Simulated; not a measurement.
# Pd2ScIn, RPBE: a self-consistent calculation at fixed positions

Program: an electronic-structure code (development build), plane waves with its own PAW datasets. The cell is a crystal's, with a point defect. It was generated, and needn't be a real material.

## Input

Lengths are in Å, energies in eV and positions fractional. Keys for the starting density, mixing and convergence are left out.

```yaml
crystal:
  lattice:
    - [-0.006315, 3.1698, 3.36142]
    - [3.18601, -0.046158, 3.401263]
    - [3.127074, 3.150707, 0.012777]
  atoms:
    - { symbol: Pd, position: [0.53897, 0.511159, 0.448956], spin: 1, spin_axis: [0.60754, 0.29379, -0.73796] }
    - { symbol: Pd, position: [0.196752, 0.257873, 0.300063], spin: 1, spin_axis: [0.79088, -0.00875, 0.61191] }
    - { symbol: Sc, position: [0.770338, 0.750707, 0.752646] }
    - { symbol: In, position: [0.023975, 0.05175, 0.937755] }
kpoints:
  mp_grid: { grid: [5, 5, 5], shift: [0.5, 0.0, 0.0] }
magnetization:
  noncollinear: true
  spin_orbit: false
scf:
  occupations: { method: cold, width: 0.043 }
hamiltonian:
  pseudopotentials: { kind: paw }
  xc: rpbe
basis:
  ecutwfc: 420
```

## Result

- Free energy: -21708.3877 eV per cell, -5427.0969 eV per atom (its zero depends on the PAW datasets)
- Energy extrapolated to zero smearing: -21708.3874 eV per cell
- Valence electrons: 60
- k-points at the start of the run: 63
- Spin: spinor wavefunctions, with every site's spin moment under 0.01 μB

Electrons near each atom are the smooth valence density's integral over a sphere (radii in Å: Pd 1.40, Sc 1.40, In 1.40). The spheres may overlap, only waves up to 11 Å⁻¹ are summed, and the values aren't ionic charges.

| Atom | Electrons |
|---|---|
| Pd 1 | 17.44 |
| Pd 2 | 17.53 |
| Sc 3 | 9.72 |
| In 4 | 11.83 |

Long-wave Fourier components of the smooth valence density, as its integral over the cell times exp(-iG·r), in electrons:

| h k l | d, Å | Re | Im |
|---|---|---|---|
| 0 1 0 | 3.792 | -5.68 | -8.02 |
| 1 0 0 | 3.732 | 1.12 | -3.43 |
| 1 1 1 | 3.718 | -5.29 | 5.30 |
| 0 0 1 | 3.699 | -8.60 | -6.25 |
| 1 1 0 | 3.374 | 0.42 | -10.4 |
| 1 0 1 | 3.183 | 1.13 | 3.56 |
| 0 1 1 | 3.159 | 1.72 | 8.02 |
| 1 2 1 | 2.325 | 28.2 | -4.34 |
| 0 1 -1 | 2.325 | 26.3 | -4.78 |
| 2 1 1 | 2.306 | 27.5 | -2.10 |
| 1 0 -1 | 2.288 | 24.1 | -2.84 |
| 1 -1 0 | 2.265 | 27.0 | 2.14 |
| 1 1 2 | 2.220 | 25.9 | 0.72 |
| 1 2 0 | 2.029 | -5.96 | 2.58 |

This state isn't known to be the ground state.
